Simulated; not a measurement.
# TbAl2Si2, PBE: a self-consistent calculation at fixed positions

Program: an electronic-structure code (development build), plane waves with its own PAW datasets. The cell is a known structure type with other elements put in, then strained and with its atoms displaced. It was generated, and needn't be a real material.

## Input

Lengths are in Å, energies in eV and positions fractional. Keys for the starting density, mixing and convergence are left out.

```yaml
crystal:
  lattice:
    - [2.131831, 3.494697, 0.03101]
    - [-1.96471, 3.398209, 0.07939]
    - [-0.076723, 0.101081, 6.339704]
  atoms:
    - { symbol: Tb, position: [0.998531, 0.997976, 0.990663] }
    - { symbol: Al, position: [0.352678, 0.331088, 0.642487] }
    - { symbol: Al, position: [0.661927, 0.680926, 0.359121] }
    - { symbol: Si, position: [0.333713, 0.328363, 0.267414] }
    - { symbol: Si, position: [0.688604, 0.642233, 0.733711] }
kpoints:
  mp_grid: { grid: [5, 5, 3], shift: [0.0, 0.5, 0.0] }
magnetization:
  spin_polarized: false
scf:
  occupations: { method: fermi_dirac }
  lower_state_search: "off"
hamiltonian:
  pseudopotentials: { kind: paw }
  xc: pbe
basis:
  ecutwfc: 420
```

## Result

- Free energy: -12286.5534 eV per cell, -2457.3107 eV per atom (its zero depends on the PAW datasets)
- Energy extrapolated to zero smearing: -12286.1396 eV per cell
- Valence electrons: 33
- k-points at the start of the run: 38
- Spin: not polarised

Electrons near each atom are the smooth valence density's integral over a sphere (radii in Å: Tb 1.40, Al 1.40, Si 1.40). The spheres may overlap, only waves up to 11 Å⁻¹ are summed, and the values aren't ionic charges.

| Atom | Electrons |
|---|---|
| Tb 1 | 17.02 |
| Al 2 | 2.50 |
| Al 3 | 2.48 |
| Si 4 | 3.75 |
| Si 5 | 3.80 |

Long-wave Fourier components of the smooth valence density, as its integral over the cell times exp(-iG·r), in electrons:

| h k l | d, Å | Re | Im |
|---|---|---|---|
| 0 0 1 | 6.336 | 13.3 | 0.99 |
| 1 0 0 | 3.595 | 10.6 | 0.29 |
| 0 1 0 | 3.445 | 10.3 | 0.01 |
| 1 1 0 | 3.442 | 10.4 | 0.31 |
| 0 0 2 | 3.168 | 9.20 | 1.46 |
| 1 0 -1 | 3.133 | 14.1 | -0.74 |
| 1 0 1 | 3.120 | 11.0 | 0.93 |
| 0 1 1 | 3.075 | 11.1 | 0.62 |
| 1 1 1 | 3.067 | 13.6 | 1.05 |
| 1 1 -1 | 2.984 | 10.7 | -0.56 |
| 0 1 -1 | 2.980 | 13.1 | -0.30 |
| 1 0 -2 | 2.382 | 9.70 | -1.05 |
| 0 1 2 | 2.377 | 9.91 | 1.30 |
| 1 0 2 | 2.371 | 9.84 | 1.14 |

This state isn't known to be the ground state.
